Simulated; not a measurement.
# Mn3Rh3P3, a composed functional: a self-consistent calculation at fixed positions

Program: an electronic-structure code (development build), plane waves with its own PAW datasets. The cell is a known structure type with other elements put in, at an estimated volume. It was generated, and needn't be a real material.

## Input

Lengths are in Å, energies in eV and positions fractional. Keys for the starting density, mixing and convergence are left out.

```yaml
crystal:
  lattice:
    - [6.27069, 0.0, 0.0]
    - [-3.135345, 5.43058, 0.0]
    - [0.0, 0.0, 3.592925]
  atoms:
    - { symbol: Mn, position: [0.58, 0.0, 0.5] }
    - { symbol: Mn, position: [0.42, 0.42, 0.5] }
    - { symbol: Mn, position: [0.0, 0.58, 0.5] }
    - { symbol: Rh, position: [0.255, 0.0, 0.0] }
    - { symbol: Rh, position: [0.745, 0.745, 0.0] }
    - { symbol: Rh, position: [0.0, 0.255, 0.0] }
    - { symbol: P, position: [0.0, 0.0, 0.5] }
    - { symbol: P, position: [0.3333, 0.6667, 0.0] }
    - { symbol: P, position: [0.6667, 0.3333, 0.0] }
kpoints:
  mp_grid: { grid: [4, 4, 5], shift: [0.0, 0.0, 0.5] }
magnetization:
  spin_polarized: false
scf:
  occupations: { method: fermi_dirac }
  lower_state_search: "off"
hamiltonian:
  pseudopotentials: { kind: paw }
  xc: { exchange: b88, correlation: lyp }
basis:
  ecutwfc: 420
```

## Result

- Free energy: -33249.9336 eV per cell, -3694.4371 eV per atom (its zero depends on the PAW datasets)
- Energy extrapolated to zero smearing: -33249.6673 eV per cell
- Valence electrons: 111
- k-points at the start of the run: 21
- Spin: not polarised

Electrons near each atom are the smooth valence density's integral over a sphere (radii in Å: Mn 1.40, Rh 1.40, P 1.39). The spheres may overlap, only waves up to 11 Å⁻¹ are summed, and the values aren't ionic charges.

| Atom | Electrons |
|---|---|
| Mn 1 | 14.45 |
| Mn 2 | 14.45 |
| Mn 3 | 14.45 |
| Rh 4 | 16.63 |
| Rh 5 | 16.63 |
| Rh 6 | 16.63 |
| P 7 | 5.23 |
| P 8 | 5.01 |
| P 9 | 5.01 |

Long-wave Fourier components of the smooth valence density, as its integral over the cell times exp(-iG·r), in electrons:

| h k l | d, Å | Re | Im |
|---|---|---|---|
| 1 0 0 | 5.431 | 3.71 | 0.00 |
| 0 1 0 | 5.431 | 3.71 | 0.00 |
| 1 -1 0 | 5.431 | 3.71 | 0.00 |
| 0 0 1 | 3.593 | 4.55 | 0.00 |
| 1 1 0 | 3.135 | -19.1 | -3.59 |
| 1 -2 0 | 3.135 | -19.1 | -3.59 |
| 2 -1 0 | 3.135 | -19.1 | 3.59 |
| 0 1 1 | 2.997 | 14.3 | 0.00 |
| 0 1 -1 | 2.997 | 14.3 | 0.00 |
| 1 0 1 | 2.997 | 14.3 | 0.00 |
| 1 0 -1 | 2.997 | 14.3 | 0.00 |
| 1 -1 1 | 2.997 | 14.3 | 0.00 |
| 1 -1 -1 | 2.997 | 14.3 | 0.00 |
| 2 0 0 | 2.715 | 10.4 | 0.00 |

This state isn't known to be the ground state.
